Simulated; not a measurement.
# Zr4C2S2, PBE0: a self-consistent calculation at fixed positions

Program: an electronic-structure code (development build), plane waves with its own PAW datasets. The cell matches entry 9008972 of the Crystallography Open Database, at 0.992 times its volume per atom.

## Input

Lengths are in Å, energies in eV and positions fractional. Keys for the starting density, mixing and convergence are left out.

```yaml
crystal:
  lattice:
    - [1.693367, 2.932996, 0.0]
    - [-1.693367, 2.932996, 0.0]
    - [0.0, 0.0, 12.076961]
  atoms:
    - { symbol: Zr, position: [0.33333, 0.33334, 0.099] }
    - { symbol: Zr, position: [0.66666, 0.66667, 0.599] }
    - { symbol: Zr, position: [0.33333, 0.33334, 0.401] }
    - { symbol: Zr, position: [0.66667, 0.66667, 0.901] }
    - { symbol: C, position: [0.0, 0.0, 0.0] }
    - { symbol: C, position: [0.0, 0.0, 0.5] }
    - { symbol: S, position: [0.66667, 0.66666, 0.25] }
    - { symbol: S, position: [0.33334, 0.33333, 0.75] }
kpoints:
  mp_grid: { grid: [4, 4, 1], shift: [0, 0, 0] }
magnetization:
  spin_polarized: false
scf:
  occupations: { method: fermi_dirac }
hamiltonian:
  pseudopotentials: { kind: paw }
  xc: pbe0
basis:
  ecutwfc: 420
```

## Result

The hybrid ran on the mesh above. Its free energy and density were then corrected to a 6×6×2 mesh, by adding the change that a PBE run showed between the two meshes.

- Free energy: -19062.6391 eV per cell, -2382.8299 eV per atom (its zero depends on the PAW datasets)
- Valence electrons: 68
- k-points at the start of the run: 4
- Spin: not polarised

Electrons near each atom are the smooth valence density's integral over a sphere (radii in Å: Zr 1.40, C 1.06, S 1.32). The spheres may overlap, only waves up to 11 Å⁻¹ are summed, and the values aren't ionic charges.

| Atom | Electrons |
|---|---|
| Zr 1 | 10.26 |
| Zr 2 | 10.26 |
| Zr 3 | 10.26 |
| Zr 4 | 10.26 |
| C 5 | 3.95 |
| C 6 | 3.95 |
| S 7 | 5.60 |
| S 8 | 5.60 |

Long-wave Fourier components of the smooth valence density, as its integral over the cell times exp(-iG·r), in electrons:

| h k l | d, Å | Re | Im |
|---|---|---|---|
| 0 0 2 | 6.038 | 10.1 | 0.00 |
| 0 0 4 | 3.019 | -8.39 | 0.00 |
| 1 1 0 | 2.933 | -9.21 | 0.00 |
| 0 1 0 | 2.933 | -9.21 | 0.00 |
| 1 0 0 | 2.933 | -9.21 | 0.00 |
| 1 1 1 | 2.850 | 6.99 | 0.00 |
| 1 1 -1 | 2.850 | -6.99 | 0.00 |
| 0 1 1 | 2.850 | -6.99 | 0.00 |
| 0 1 -1 | 2.850 | 6.99 | 0.00 |
| 1 0 1 | 2.850 | -6.99 | 0.00 |
| 1 0 -1 | 2.850 | 6.99 | 0.00 |
| 1 1 2 | 2.638 | 2.96 | 0.00 |
| 1 1 -2 | 2.638 | 2.96 | 0.00 |
| 0 1 2 | 2.638 | 2.96 | 0.00 |

This state isn't known to be the ground state.
